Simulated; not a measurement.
# S6CaPb, PBE0: a self-consistent calculation at fixed positions

Program: an electronic-structure code (development build), plane waves with its own PAW datasets. The cell is a known structure type with other elements put in, at an estimated volume. It was generated, and needn't be a real material.

## Input

Lengths are in Å, energies in eV and positions fractional. Keys for the starting density, mixing and convergence are left out.

```yaml
crystal:
  lattice:
    - [0.0, 4.921382, 4.921382]
    - [4.921382, 0.0, 4.921382]
    - [4.921382, 4.921382, 0.0]
  atoms:
    - { symbol: S, position: [0.75, 0.25, 0.25] }
    - { symbol: S, position: [0.25, 0.75, 0.25] }
    - { symbol: S, position: [0.25, 0.75, 0.75] }
    - { symbol: S, position: [0.75, 0.25, 0.75] }
    - { symbol: S, position: [0.25, 0.25, 0.75] }
    - { symbol: S, position: [0.75, 0.75, 0.25] }
    - { symbol: Ca, position: [0.5, 0.5, 0.5] }
    - { symbol: Pb, position: [0.0, 0.0, 0.0] }
kpoints:
  mp_grid: { grid: [2, 2, 2], shift: [0, 0, 0] }
magnetization:
  spin_polarized: false
scf:
  occupations: { method: fermi_dirac }
hamiltonian:
  pseudopotentials: { kind: paw }
  xc: pbe0
basis:
  ecutwfc: 420
```

## Result

The hybrid ran on the mesh above. Its free energy and density were then corrected to a 3×3×3 mesh, by adding the change that a PBE run showed between the two meshes.

- Free energy: -19132.8591 eV per cell, -2391.6074 eV per atom (its zero depends on the PAW datasets)
- Valence electrons: 60
- k-points at the start of the run: 3
- Spin: not polarised

Electrons near each atom are the smooth valence density's integral over a sphere (radii in Å: S 1.32, Ca 1.40, Pb 1.40). The spheres may overlap, only waves up to 11 Å⁻¹ are summed, and the values aren't ionic charges.

| Atom | Electrons |
|---|---|
| S 1 | 5.12 |
| S 2 | 5.12 |
| S 3 | 5.12 |
| S 4 | 5.12 |
| S 5 | 5.12 |
| S 6 | 5.12 |
| Ca 7 | 9.06 |
| Pb 8 | 12.30 |

Long-wave Fourier components of the smooth valence density, as its integral over the cell times exp(-iG·r), in electrons:

| h k l | d, Å | Re | Im |
|---|---|---|---|
| 0 0 1 | 5.683 | 3.10 | 0.00 |
| 0 1 0 | 5.683 | 3.10 | 0.00 |
| 1 0 0 | 5.683 | 3.10 | 0.00 |
| 1 1 1 | 5.683 | 3.10 | 0.00 |
| 0 1 1 | 4.921 | 26.9 | 0.00 |
| 1 0 1 | 4.921 | 26.9 | 0.00 |
| 1 1 0 | 4.921 | 26.9 | 0.00 |
| 0 1 -1 | 3.480 | 8.46 | 0.00 |
| 1 0 -1 | 3.480 | 8.46 | 0.00 |
| 1 1 2 | 3.480 | 8.46 | 0.00 |
| 1 2 1 | 3.480 | 8.46 | 0.00 |
| 1 -1 0 | 3.480 | 8.46 | 0.00 |
| 2 1 1 | 3.480 | 8.46 | 0.00 |
| 0 1 2 | 2.968 | 1.78 | 0.00 |

This state isn't known to be the ground state.
